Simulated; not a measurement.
# NaBeH3, a composed functional: a self-consistent calculation at fixed positions

Program: an electronic-structure code (development build), plane waves with its own PAW datasets. The cell matches entry 4343940 of the Crystallography Open Database, at 0.969 times its volume per atom.

## Input

Lengths are in Å, energies in eV and positions fractional. Keys for the starting density, mixing and convergence are left out.

```yaml
crystal:
  lattice:
    - [3.23205955, 0.0, 0.0]
    - [0.0, 3.23205955, 0.0]
    - [0.0, 0.0, 3.23205955]
  atoms:
    - { symbol: Na, position: [0.5, 0.5, 0.5] }
    - { symbol: Be, position: [0.0, 0.0, 0.0] }
    - { symbol: H, position: [0.0, 0.0, 0.5] }
    - { symbol: H, position: [0.5, 0.0, 0.0] }
    - { symbol: H, position: [0.0, 0.5, 0.0] }
kpoints:
  mp_grid: { grid: [6, 6, 6], shift: [0.5, 0.5, 0.5] }
magnetization:
  spin_polarized: false
scf:
  occupations: { method: methfessel_paxton, width: 0.0136 }
  lower_state_search: "off"
hamiltonian:
  pseudopotentials: { kind: paw }
  xc:
    exchange: { pbe: { weight: 1.0, kappa: 0.773, mu: 0.1641 } }
    correlation: pbe
basis:
  ecutwfc: 420
```

## Result

- Free energy: -1617.7541 eV per cell, -323.5508 eV per atom (its zero depends on the PAW datasets)
- Energy extrapolated to zero smearing: -1617.7541 eV per cell
- Valence electrons: 14
- k-points at the start of the run: 10
- Spin: not polarised

Electrons near each atom are the smooth valence density's integral over a sphere (radii in Å: Na 1.40, Be 1.31, H 0.66). The spheres may overlap, only waves up to 11 Å⁻¹ are summed, and the values aren't ionic charges.

| Atom | Electrons |
|---|---|
| Na 1 | 8.54 |
| Be 2 | 2.32 |
| H 3 | 0.71 |
| H 4 | 0.71 |
| H 5 | 0.71 |

Long-wave Fourier components of the smooth valence density, as its integral over the cell times exp(-iG·r), in electrons:

| h k l | d, Å | Re | Im |
|---|---|---|---|
| 0 0 1 | 3.232 | -5.42 | 0.00 |
| 0 1 0 | 3.232 | -5.42 | 0.00 |
| 1 0 0 | 3.232 | -5.42 | 0.00 |
| 0 1 1 | 2.285 | 5.40 | 0.00 |
| 0 1 -1 | 2.285 | 5.40 | 0.00 |
| 1 0 1 | 2.285 | 5.40 | 0.00 |
| 1 0 -1 | 2.285 | 5.40 | 0.00 |
| 1 1 0 | 2.285 | 5.40 | 0.00 |
| 1 -1 0 | 2.285 | 5.40 | 0.00 |
| 1 1 1 | 1.866 | -6.34 | 0.00 |
| 1 1 -1 | 1.866 | -6.34 | 0.00 |
| 1 -1 1 | 1.866 | -6.34 | 0.00 |
| 1 -1 -1 | 1.866 | -6.34 | 0.00 |
| 0 0 2 | 1.616 | 5.31 | 0.00 |

This state isn't known to be the ground state.
